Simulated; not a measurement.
# NbO3Sr, r2SCAN: a self-consistent calculation at fixed positions

Program: an electronic-structure code (development build), plane waves with its own PAW datasets. The cell is a known structure type with other elements put in, at an estimated volume. It was generated, and needn't be a real material.

## Input

Lengths are in Å, energies in eV and positions fractional. Keys for the starting density, mixing and convergence are left out.

```yaml
crystal:
  lattice:
    - [4.01768612, 0.0, 0.0]
    - [0.0, 4.01768612, 0.0]
    - [0.0, 0.0, 4.01768612]
  atoms:
    - { symbol: Nb, position: [0.0, 0.0, 0.0], spin: 1.0 }
    - { symbol: O, position: [0.5, 0.0, 0.0] }
    - { symbol: O, position: [0.0, 0.5, 0.0] }
    - { symbol: O, position: [0.0, 0.0, 0.5] }
    - { symbol: Sr, position: [0.5, 0.5, 0.5] }
kpoints:
  mp_grid: { grid: [5, 5, 5], shift: [0.0, 0.0, 0.0] }
magnetization:
  spin_polarized: true
scf:
  occupations: { method: fermi_dirac, width: 0.0277 }
hamiltonian:
  pseudopotentials: { kind: paw }
  xc: r2scan
basis:
  ecutwfc: 500
```

## Result

- Free energy: -9832.0860 eV per cell, -1966.4172 eV per atom (its zero depends on the PAW datasets)
- Energy extrapolated to zero smearing: -9832.0837 eV per cell
- Valence electrons: 41
- k-points at the start of the run: 10
- Spin: collinear
- Total spin moment of the cell: about 0.2 μB

Electrons near each atom are the smooth valence density's integral over a sphere (radii in Å: Nb 1.40, O 0.95, Sr 1.40). The spheres may overlap, only waves up to 11 Å⁻¹ are summed, and the values aren't ionic charges. The spin moments are the program's own, from other spheres that don't overlap.

| Atom | Electrons | Spin moment, μB |
|---|---|---|
| Nb 1 | 12.07 | 0.10 |
| O 2 | 5.80 | 0.00 |
| O 3 | 5.80 | 0.00 |
| O 4 | 5.80 | 0.00 |
| Sr 5 | 8.01 | 0.00 |

Long-wave Fourier components of the smooth valence density, as its integral over the cell times exp(-iG·r), in electrons:

| h k l | d, Å | Re | Im |
|---|---|---|---|
| 0 0 1 | 4.018 | 7.72 | 0.00 |
| 0 1 0 | 4.018 | 7.72 | 0.00 |
| 1 0 0 | 4.018 | 7.72 | 0.00 |
| 0 1 1 | 2.841 | 6.24 | 0.00 |
| 0 1 -1 | 2.841 | 6.24 | 0.00 |
| 1 0 1 | 2.841 | 6.24 | 0.00 |
| 1 0 -1 | 2.841 | 6.24 | 0.00 |
| 1 1 0 | 2.841 | 6.24 | 0.00 |
| 1 -1 0 | 2.841 | 6.24 | 0.00 |
| 1 1 1 | 2.320 | -9.36 | 0.00 |
| 1 1 -1 | 2.320 | -9.36 | 0.00 |
| 1 -1 1 | 2.320 | -9.36 | 0.00 |
| 1 -1 -1 | 2.320 | -9.36 | 0.00 |
| 0 0 2 | 2.009 | 15.3 | 0.00 |

This state isn't known to be the ground state.
